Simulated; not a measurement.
# Sn4N4O2, a composed functional: a self-consistent calculation at fixed positions

Program: an electronic-structure code (development build), plane waves with its own PAW datasets. The cell is a known structure type with other elements put in, then strained and with its atoms displaced. It was generated, and needn't be a real material.

## Input

Lengths are in Å, energies in eV and positions fractional. Keys for the starting density, mixing and convergence are left out.

```yaml
crystal:
  lattice:
    - [5.026892, 2.923695, 0.065145]
    - [5.12351, -3.080483, 0.07466]
    - [-0.076597, 0.008459, -5.557729]
  atoms:
    - { symbol: Sn, position: [0.305795, 0.023541, 0.592588] }
    - { symbol: Sn, position: [0.703316, 0.938944, 0.126856] }
    - { symbol: Sn, position: [0.9885, 0.660828, 0.609386] }
    - { symbol: Sn, position: [0.027436, 0.340162, 0.124489] }
    - { symbol: "N", position: [0.343092, 0.0391, 0.25922] }
    - { symbol: "N", position: [0.660938, 0.941344, 0.745788] }
    - { symbol: "N", position: [0.936062, 0.668472, 0.304285] }
    - { symbol: "N", position: [0.04463, 0.330358, 0.766909] }
    - { symbol: O, position: [0.287172, 0.715048, 0.774317] }
    - { symbol: O, position: [0.711281, 0.273868, 0.266849] }
kpoints:
  mp_grid: { grid: [4, 4, 3], shift: [0.5, 0.5, 0.0] }
magnetization:
  spin_polarized: false
scf:
  occupations: { method: fermi_dirac, width: 0.0516 }
  lower_state_search: "off"
hamiltonian:
  pseudopotentials: { kind: paw }
  xc: { exchange: { pbe: 0.73, slater: 0.27 }, correlation: pbe }
basis:
  ecutwfc: 420
```

## Result

- Free energy: -26513.7616 eV per cell, -2651.3762 eV per atom (its zero depends on the PAW datasets)
- Energy extrapolated to zero smearing: -26513.7616 eV per cell
- Valence electrons: 88
- k-points at the start of the run: 24
- Spin: not polarised

Electrons near each atom are the smooth valence density's integral over a sphere (radii in Å: Sn 1.40, N 1.02, O 0.95). The spheres may overlap, only waves up to 11 Å⁻¹ are summed, and the values aren't ionic charges.

| Atom | Electrons |
|---|---|
| Sn 1 | 12.88 |
| Sn 2 | 12.86 |
| Sn 3 | 13.31 |
| Sn 4 | 12.70 |
| N 5 | 5.08 |
| N 6 | 4.92 |
| N 7 | 5.44 |
| N 8 | 4.99 |
| O 9 | 5.52 |
| O 10 | 5.49 |

Long-wave Fourier components of the smooth valence density, as its integral over the cell times exp(-iG·r), in electrons:

| h k l | d, Å | Re | Im |
|---|---|---|---|
| 0 0 1 | 5.556 | -3.45 | -2.35 |
| 0 1 0 | 5.238 | 11.6 | 2.96 |
| 1 0 0 | 5.096 | 15.7 | -0.28 |
| 1 1 0 | 5.072 | -28.5 | -0.68 |
| 0 1 -1 | 3.843 | 11.6 | -7.19 |
| 1 1 -1 | 3.798 | 0.11 | -2.50 |
| 0 1 1 | 3.781 | -14.2 | -9.77 |
| 1 0 -1 | 3.777 | -15.9 | 10.1 |
| 1 0 1 | 3.734 | 14.6 | 10.2 |
| 1 1 1 | 3.696 | 1.36 | 2.73 |
| 1 -1 0 | 3.001 | -19.0 | 0.63 |
| 1 2 0 | 2.986 | -26.0 | -3.22 |
| 2 1 0 | 2.907 | -30.7 | -0.28 |
| 0 0 2 | 2.778 | -16.4 | -24.4 |

This state isn't known to be the ground state.
